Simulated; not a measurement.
# Se2O8Pb4, a composed functional: a self-consistent calculation at fixed positions

Program: an electronic-structure code (development build), plane waves with its own PAW datasets. The cell is a known structure type with other elements put in, at an estimated volume. It was generated, and needn't be a real material.

## Input

Lengths are in Å, energies in eV and positions fractional. Keys for the starting density, mixing and convergence are left out.

```yaml
crystal:
  lattice:
    - [6.472126, 0.0, 0.0]
    - [0.0, 4.674704, 0.0]
    - [-0.148139, 0.0, 8.660238]
  atoms:
    - { symbol: Se, position: [0.5, 0.551, 0.75] }
    - { symbol: Se, position: [0.5, 0.449, 0.25] }
    - { symbol: O, position: [0.72, 0.38, 0.259] }
    - { symbol: O, position: [0.28, 0.38, 0.241] }
    - { symbol: O, position: [0.28, 0.62, 0.741] }
    - { symbol: O, position: [0.72, 0.62, 0.759] }
    - { symbol: Pb, position: [0.1939, 0.0419, 0.0138] }
    - { symbol: Pb, position: [0.8061, 0.0419, 0.4862] }
    - { symbol: Pb, position: [0.8061, 0.9581, 0.9862] }
    - { symbol: Pb, position: [0.1939, 0.9581, 0.5138] }
    - { symbol: O, position: [0.506, 0.769, 0.093] }
    - { symbol: O, position: [0.494, 0.769, 0.407] }
    - { symbol: O, position: [0.494, 0.231, 0.907] }
    - { symbol: O, position: [0.506, 0.231, 0.593] }
kpoints:
  mp_grid: { grid: [3, 4, 2], shift: [0.0, 0.5, 0.5] }
magnetization:
  spin_polarized: false
scf:
  occupations: { method: methfessel_paxton, width: 0.0744 }
  lower_state_search: "off"
hamiltonian:
  pseudopotentials: { kind: paw }
  xc: { exchange: rpw86, correlation: pbe }
basis:
  ecutwfc: 420
```

## Result

- Free energy: -63528.0362 eV per cell, -4537.7169 eV per atom (its zero depends on the PAW datasets)
- Energy extrapolated to zero smearing: -63528.0369 eV per cell
- Valence electrons: 136
- k-points at the start of the run: 6
- Spin: not polarised

Electrons near each atom are the smooth valence density's integral over a sphere (radii in Å: Se 1.40, O 0.95, Pb 1.40). The spheres may overlap, only waves up to 11 Å⁻¹ are summed, and the values aren't ionic charges.

| Atom | Electrons |
|---|---|
| Se 1 | 18.46 |
| Se 2 | 18.46 |
| O 3 | 6.04 |
| O 4 | 6.04 |
| O 5 | 6.04 |
| O 6 | 6.04 |
| Pb 7 | 12.01 |
| Pb 8 | 12.01 |
| Pb 9 | 12.01 |
| Pb 10 | 12.01 |
| O 11 | 5.57 |
| O 12 | 5.57 |
| O 13 | 5.57 |
| O 14 | 5.57 |

Long-wave Fourier components of the smooth valence density, as its integral over the cell times exp(-iG·r), in electrons:

| h k l | d, Å | Re | Im |
|---|---|---|---|
| 1 0 0 | 6.471 | -39.0 | 0.00 |
| 0 1 0 | 4.675 | 2.44 | 0.00 |
| 0 0 2 | 4.330 | 1.36 | 0.00 |
| 0 1 1 | 4.114 | -11.1 | 0.00 |
| 0 1 -1 | 4.114 | 11.1 | 0.00 |
| 1 1 0 | 3.789 | 35.3 | 0.00 |
| 1 -1 0 | 3.789 | 35.3 | 0.00 |
| 1 0 -2 | 3.628 | 38.5 | 0.00 |
| 1 0 2 | 3.571 | 24.0 | 0.00 |
| 1 1 -1 | 3.484 | -8.25 | 0.00 |
| 1 -1 -1 | 3.484 | 8.25 | 0.00 |
| 1 1 1 | 3.459 | -10.8 | 0.00 |
| 1 -1 1 | 3.459 | 10.8 | 0.00 |
| 2 0 0 | 3.236 | -0.57 | 0.00 |

This state isn't known to be the ground state.
